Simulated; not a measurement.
# Pb2Pd2Mg2, PBE: a self-consistent calculation at fixed positions

Program: an electronic-structure code (development build), plane waves with its own PAW datasets. The cell is a known structure type with other elements put in, then strained and with its atoms displaced. It was generated, and needn't be a real material.

## Input

Lengths are in Å, energies in eV and positions fractional. Keys for the starting density, mixing and convergence are left out.

```yaml
crystal:
  lattice:
    - [4.681202, 0.047909, 0.160353]
    - [0.047909, 4.388662, 0.097253]
    - [0.249952, 0.151595, 6.914494]
  atoms:
    - { symbol: Pb, position: [0.258691, 0.244607, 0.722512] }
    - { symbol: Pb, position: [0.757491, 0.750122, 0.271593] }
    - { symbol: Pd, position: [0.745358, 0.254472, 0.988745] }
    - { symbol: Pd, position: [0.257395, 0.769382, 0.990329] }
    - { symbol: Mg, position: [0.23584, 0.255551, 0.331206] }
    - { symbol: Mg, position: [0.752582, 0.765013, 0.667993] }
kpoints:
  mp_grid: { grid: [4, 4, 3], shift: [0.5, 0.5, 0.5] }
magnetization:
  spin_polarized: false
scf:
  occupations: { method: fermi_dirac }
  lower_state_search: "off"
hamiltonian:
  pseudopotentials: { kind: paw }
  xc: pbe
basis:
  ecutwfc: 420
```

## Result

- Free energy: -41607.0073 eV per cell, -6934.5012 eV per atom (its zero depends on the PAW datasets)
- Energy extrapolated to zero smearing: -41606.9497 eV per cell
- Valence electrons: 84
- k-points at the start of the run: 24
- Spin: not polarised

Electrons near each atom are the smooth valence density's integral over a sphere (radii in Å: Pb 1.40, Pd 1.40, Mg 1.40). The spheres may overlap, only waves up to 11 Å⁻¹ are summed, and the values aren't ionic charges.

| Atom | Electrons |
|---|---|
| Pb 1 | 12.12 |
| Pb 2 | 12.08 |
| Pd 3 | 17.10 |
| Pd 4 | 17.12 |
| Mg 5 | 8.82 |
| Mg 6 | 8.82 |

Long-wave Fourier components of the smooth valence density, as its integral over the cell times exp(-iG·r), in electrons:

| h k l | d, Å | Re | Im |
|---|---|---|---|
| 0 0 1 | 6.897 | 20.3 | 2.08 |
| 1 0 0 | 4.672 | -0.35 | 0.05 |
| 0 1 0 | 4.385 | 2.19 | -0.12 |
| 1 0 1 | 3.999 | 3.56 | -1.23 |
| 0 1 1 | 3.775 | 5.82 | 1.48 |
| 1 0 -1 | 3.749 | -5.83 | 1.77 |
| 0 1 -1 | 3.630 | -3.49 | -0.99 |
| 0 0 2 | 3.449 | 1.63 | 2.75 |
| 1 1 0 | 3.228 | -6.12 | -1.10 |
| 1 -1 0 | 3.168 | 5.85 | -1.21 |
| 1 1 1 | 3.017 | 31.8 | -0.62 |
| 1 -1 1 | 2.896 | -30.9 | -3.57 |
| 1 0 2 | 2.872 | 5.99 | 0.39 |
| 1 -1 -1 | 2.861 | -31.9 | -0.50 |

This state isn't known to be the ground state.
